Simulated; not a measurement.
# Ni6C2Te6, r2SCAN: a self-consistent calculation at fixed positions

Program: an electronic-structure code (development build), plane waves with its own PAW datasets. The cell is a known structure type with other elements put in, then strained and with its atoms displaced. It was generated, and needn't be a real material.

## Input

Lengths are in Å, energies in eV and positions fractional. Keys for the starting density, mixing and convergence are left out.

```yaml
crystal:
  lattice:
    - [9.004421, 0.033203, -0.264353]
    - [-4.473456, 7.82014, 0.170759]
    - [-0.119397, 0.020122, 3.919657]
  atoms:
    - { symbol: Ni, position: [0.170246, 0.157034, 0.251522] }
    - { symbol: Ni, position: [0.021322, 0.168363, 0.746925] }
    - { symbol: Ni, position: [0.854756, 0.021317, 0.249724] }
    - { symbol: Ni, position: [0.825344, 0.850711, 0.728801] }
    - { symbol: Ni, position: [0.978959, 0.834038, 0.235178] }
    - { symbol: Ni, position: [0.145809, 0.978909, 0.75874] }
    - { symbol: C, position: [0.668163, 0.330271, 0.245753] }
    - { symbol: C, position: [0.335775, 0.664922, 0.757991] }
    - { symbol: Te, position: [0.043182, 0.353264, 0.253376] }
    - { symbol: Te, position: [0.689631, 0.046689, 0.747379] }
    - { symbol: Te, position: [0.642026, 0.691422, 0.258662] }
    - { symbol: Te, position: [0.948953, 0.647183, 0.760024] }
    - { symbol: Te, position: [0.311427, 0.954898, 0.253484] }
    - { symbol: Te, position: [0.358233, 0.313095, 0.749543] }
kpoints:
  mp_grid: { grid: [3, 3, 5], shift: [0.5, 0.5, 0.5] }
magnetization:
  spin_polarized: false
scf:
  occupations: { method: methfessel_paxton, width: 0.0212 }
  lower_state_search: "off"
hamiltonian:
  pseudopotentials: { kind: paw }
  xc: r2scan
basis:
  ecutwfc: 500
```

## Result

- Free energy: -77531.3472 eV per cell, -5537.9534 eV per atom (its zero depends on the PAW datasets)
- Energy extrapolated to zero smearing: -77531.3472 eV per cell
- Valence electrons: 212
- k-points at the start of the run: 23
- Spin: not polarised

Electrons near each atom are the smooth valence density's integral over a sphere (radii in Å: Ni 1.38, C 1.06, Te 1.40). The spheres may overlap, only waves up to 11 Å⁻¹ are summed, and the values aren't ionic charges.

| Atom | Electrons |
|---|---|
| Ni 1 | 18.17 |
| Ni 2 | 18.18 |
| Ni 3 | 18.18 |
| Ni 4 | 18.23 |
| Ni 5 | 18.15 |
| Ni 6 | 18.12 |
| C 7 | 2.94 |
| C 8 | 2.94 |
| Te 9 | 14.12 |
| Te 10 | 14.09 |
| Te 11 | 14.11 |
| Te 12 | 14.12 |
| Te 13 | 14.08 |
| Te 14 | 14.09 |

Long-wave Fourier components of the smooth valence density, as its integral over the cell times exp(-iG·r), in electrons:

| h k l | d, Å | Re | Im |
|---|---|---|---|
| 0 1 0 | 7.836 | 66.6 | -0.65 |
| 1 0 0 | 7.826 | 66.1 | 0.93 |
| 1 -1 0 | 7.773 | 68.1 | 1.60 |
| 1 1 0 | 4.533 | -7.95 | -0.25 |
| 1 -2 0 | 4.502 | -8.32 | 0.33 |
| 2 -1 0 | 4.496 | -5.88 | 0.21 |
| 0 2 0 | 3.918 | -2.98 | 0.91 |
| 0 0 1 | 3.914 | -0.58 | -0.10 |
| 2 0 0 | 3.913 | -0.64 | 0.62 |
| 2 -2 0 | 3.887 | -0.17 | 1.92 |
| 1 -1 -1 | 3.579 | -5.24 | -3.51 |
| 1 0 -1 | 3.568 | 5.13 | -1.58 |
| 0 1 1 | 3.516 | 1.49 | 0.30 |
| 0 1 -1 | 3.487 | -2.27 | 0.33 |

This state isn't known to be the ground state.
